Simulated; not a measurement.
# Y2Cl2O2, PBE0: a self-consistent calculation at fixed positions

Program: an electronic-structure code (development build), plane waves with its own PAW datasets. The cell is a known structure type with other elements put in, at an estimated volume. It was generated, and needn't be a real material.

## Input

Lengths are in Å, energies in eV and positions fractional. Keys for the starting density, mixing and convergence are left out.

```yaml
crystal:
  lattice:
    - [4.205884, 0.0, 0.0]
    - [-2.102942, 3.642404, 0.0]
    - [-2.102942, 1.214135, 6.974734]
  atoms:
    - { symbol: "Y", position: [0.2412, 0.7588, 0.7236] }
    - { symbol: "Y", position: [0.7588, 0.2412, 0.2764] }
    - { symbol: Cl, position: [0.372, 0.628, 0.116] }
    - { symbol: Cl, position: [0.628, 0.372, 0.884] }
    - { symbol: O, position: [0.117, 0.883, 0.351] }
    - { symbol: O, position: [0.883, 0.117, 0.649] }
kpoints:
  mp_grid: { grid: [3, 3, 2], shift: [0, 0, 0] }
magnetization:
  spin_polarized: false
scf:
  occupations: { method: fermi_dirac }
hamiltonian:
  pseudopotentials: { kind: paw }
  xc: pbe0
basis:
  ecutwfc: 420
```

## Result

The hybrid ran on the mesh above. Its free energy and density were then corrected to a 5×5×3 mesh, by adding the change that a PBE run showed between the two meshes.

- Free energy: -11008.0675 eV per cell, -1834.6779 eV per atom (its zero depends on the PAW datasets)
- Valence electrons: 48
- k-points at the start of the run: 8
- Spin: not polarised

Electrons near each atom are the smooth valence density's integral over a sphere (radii in Å: Y 1.40, Cl 1.28, O 0.95). The spheres may overlap, only waves up to 11 Å⁻¹ are summed, and the values aren't ionic charges.

| Atom | Electrons |
|---|---|
| Y 1 | 8.71 |
| Y 2 | 8.71 |
| Cl 3 | 6.45 |
| Cl 4 | 6.45 |
| O 5 | 5.63 |
| O 6 | 5.63 |

Long-wave Fourier components of the smooth valence density, as its integral over the cell times exp(-iG·r), in electrons:

| h k l | d, Å | Re | Im |
|---|---|---|---|
| 0 0 1 | 6.975 | -0.75 | 0.00 |
| 0 1 0 | 3.588 | 2.22 | 0.00 |
| 1 0 0 | 3.588 | 2.22 | 0.00 |
| 1 -1 -1 | 3.588 | 2.22 | 0.00 |
| 0 0 2 | 3.487 | -13.5 | 0.00 |
| 0 1 1 | 3.440 | -11.2 | 0.00 |
| 1 0 -1 | 3.440 | -11.2 | 0.00 |
| 1 -1 0 | 3.440 | -11.2 | 0.00 |
| 0 1 -1 | 2.989 | -6.02 | 0.00 |
| 1 0 1 | 2.989 | -6.02 | 0.00 |
| 1 -1 -2 | 2.989 | -6.02 | 0.00 |
| 0 1 2 | 2.748 | -0.90 | 0.00 |
| 1 0 -2 | 2.748 | -0.90 | 0.00 |
| 1 -1 1 | 2.748 | -0.90 | 0.00 |

This state isn't known to be the ground state.
